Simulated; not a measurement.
# Sr2H2F2, PBEsol: a self-consistent calculation at fixed positions

Program: an electronic-structure code (development build), plane waves with its own PAW datasets. The cell is a known structure type with other elements put in, then strained and with its atoms displaced. It was generated, and needn't be a real material.

## Input

Lengths are in Å, energies in eV and positions fractional. Keys for the starting density, mixing and convergence are left out.

```yaml
crystal:
  lattice:
    - [3.732852, -0.074099, 0.067081]
    - [-0.074099, 3.707847, 0.077672]
    - [0.11389, 0.131872, 6.541897]
  atoms:
    - { symbol: Sr, position: [0.084006, 0.519573, 0.20456], spin: 0.1667 }
    - { symbol: Sr, position: [0.539264, 0.111925, 0.811595], spin: 0.1667 }
    - { symbol: H, position: [0.033802, 0.029923, 0.97635], spin: 0.1667 }
    - { symbol: H, position: [0.453331, 0.464674, 0.013239], spin: 0.1667 }
    - { symbol: F, position: [0.019813, 0.522341, 0.675464], spin: 0.1667 }
    - { symbol: F, position: [0.467417, 0.994642, 0.35963], spin: 0.1667 }
kpoints:
  mp_grid: { grid: [5, 5, 3], shift: [0.5, 0.0, 0.5] }
magnetization:
  spin_polarized: true
scf:
  occupations: { method: fermi_dirac, width: 0.0724 }
hamiltonian:
  pseudopotentials: { kind: paw }
  xc: pbesol
basis:
  ecutwfc: 420
total_charge: 1.0
```

## Result

- Free energy: -8626.3050 eV per cell, -1437.7175 eV per atom (its zero depends on the PAW datasets)
- Energy extrapolated to zero smearing: -8626.2800 eV per cell
- Valence electrons: 35
- k-points at the start of the run: 38
- Spin: collinear
- Total spin moment of the cell: about 1.0 μB

Electrons near each atom are the smooth valence density's integral over a sphere (radii in Å: Sr 1.40, H 0.66, F 0.96). The spheres may overlap, only waves up to 11 Å⁻¹ are summed, and the values aren't ionic charges. The spin moments are the program's own, from other spheres that don't overlap.

| Atom | Electrons | Spin moment, μB |
|---|---|---|
| Sr 1 | 8.05 | 0.03 |
| Sr 2 | 8.08 | 0.03 |
| H 3 | 0.61 | 0.31 |
| H 4 | 0.68 | 0.24 |
| F 5 | 6.59 | 0.11 |
| F 6 | 6.59 | 0.08 |

Long-wave Fourier components of the smooth valence density, as its integral over the cell times exp(-iG·r), in electrons:

| h k l | d, Å | Re | Im |
|---|---|---|---|
| 0 0 1 | 6.534 | -0.19 | 0.62 |
| 1 0 0 | 3.729 | -0.54 | -3.93 |
| 0 1 0 | 3.703 | -1.26 | -2.32 |
| 1 0 1 | 3.291 | -3.56 | 1.19 |
| 0 1 1 | 3.282 | 2.04 | -2.79 |
| 0 0 2 | 3.267 | -10.9 | 1.93 |
| 1 0 -1 | 3.189 | 4.17 | -0.52 |
| 0 1 -1 | 3.165 | -4.07 | -0.84 |
| 1 -1 0 | 2.683 | -16.2 | -1.13 |
| 1 1 0 | 2.575 | -13.8 | 5.58 |
| 1 0 2 | 2.503 | -3.23 | -11.4 |
| 0 1 2 | 2.503 | 5.20 | 13.5 |
| 1 -1 -1 | 2.486 | 2.07 | 0.81 |
| 1 -1 1 | 2.478 | 6.49 | -0.03 |

This state isn't known to be the ground state.
